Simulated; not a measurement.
# Pb2Se2Te, a composed functional: a self-consistent calculation at fixed positions

Program: an electronic-structure code (development build), plane waves with its own PAW datasets. The cell is a known structure type with other elements put in, at an estimated volume. It was generated, and needn't be a real material.

## Input

Lengths are in Å, energies in eV and positions fractional. Keys for the starting density, mixing and convergence are left out.

```yaml
crystal:
  lattice:
    - [4.216524, 0.0, 0.0]
    - [-2.108262, 3.651622, 0.0]
    - [-2.108262, 1.217207, 9.790167]
  atoms:
    - { symbol: Pb, position: [0.39806, 0.60194, 0.19418] }
    - { symbol: Pb, position: [0.60194, 0.39806, 0.80582] }
    - { symbol: Se, position: [0.2116, 0.7884, 0.6348] }
    - { symbol: Se, position: [0.7884, 0.2116, 0.3652] }
    - { symbol: Te, position: [0.0, 0.0, 0.0] }
kpoints:
  mp_grid: { grid: [5, 5, 2], shift: [0.0, 0.0, 0.5] }
magnetization:
  spin_polarized: false
scf:
  occupations: { method: fermi_dirac }
  lower_state_search: "off"
hamiltonian:
  pseudopotentials: { kind: paw }
  xc: { exchange: r2scan, correlation: pbe }
basis:
  ecutwfc: 500
```

## Result

- Free energy: -41788.8092 eV per cell, -8357.7618 eV per atom (its zero depends on the PAW datasets)
- Energy extrapolated to zero smearing: -41788.7548 eV per cell
- Valence electrons: 76
- k-points at the start of the run: 15
- Spin: not polarised

Electrons near each atom are the smooth valence density's integral over a sphere (radii in Å: Pb 1.40, Se 1.40, Te 1.40). The spheres may overlap, only waves up to 11 Å⁻¹ are summed, and the values aren't ionic charges.

| Atom | Electrons |
|---|---|
| Pb 1 | 11.86 |
| Pb 2 | 11.86 |
| Se 3 | 14.82 |
| Se 4 | 14.82 |
| Te 5 | 14.21 |

Long-wave Fourier components of the smooth valence density, as its integral over the cell times exp(-iG·r), in electrons:

| h k l | d, Å | Re | Im |
|---|---|---|---|
| 0 0 1 | 9.790 | 3.59 | 0.00 |
| 0 0 2 | 4.895 | -6.80 | 0.00 |
| 0 1 0 | 3.624 | 2.54 | 0.00 |
| 1 0 0 | 3.624 | 2.54 | 0.00 |
| 1 -1 -1 | 3.624 | 2.54 | 0.00 |
| 0 1 1 | 3.544 | -5.60 | 0.00 |
| 1 0 -1 | 3.544 | -5.60 | 0.00 |
| 1 -1 0 | 3.544 | -5.59 | 0.00 |
| 0 1 -1 | 3.270 | 9.65 | 0.00 |
| 1 0 1 | 3.270 | 9.65 | 0.00 |
| 1 -1 -2 | 3.270 | 9.65 | 0.00 |
| 0 0 3 | 3.263 | 15.0 | 0.00 |
| 0 1 2 | 3.101 | 45.8 | 0.00 |
| 1 0 -2 | 3.101 | 45.8 | 0.00 |

This state isn't known to be the ground state.
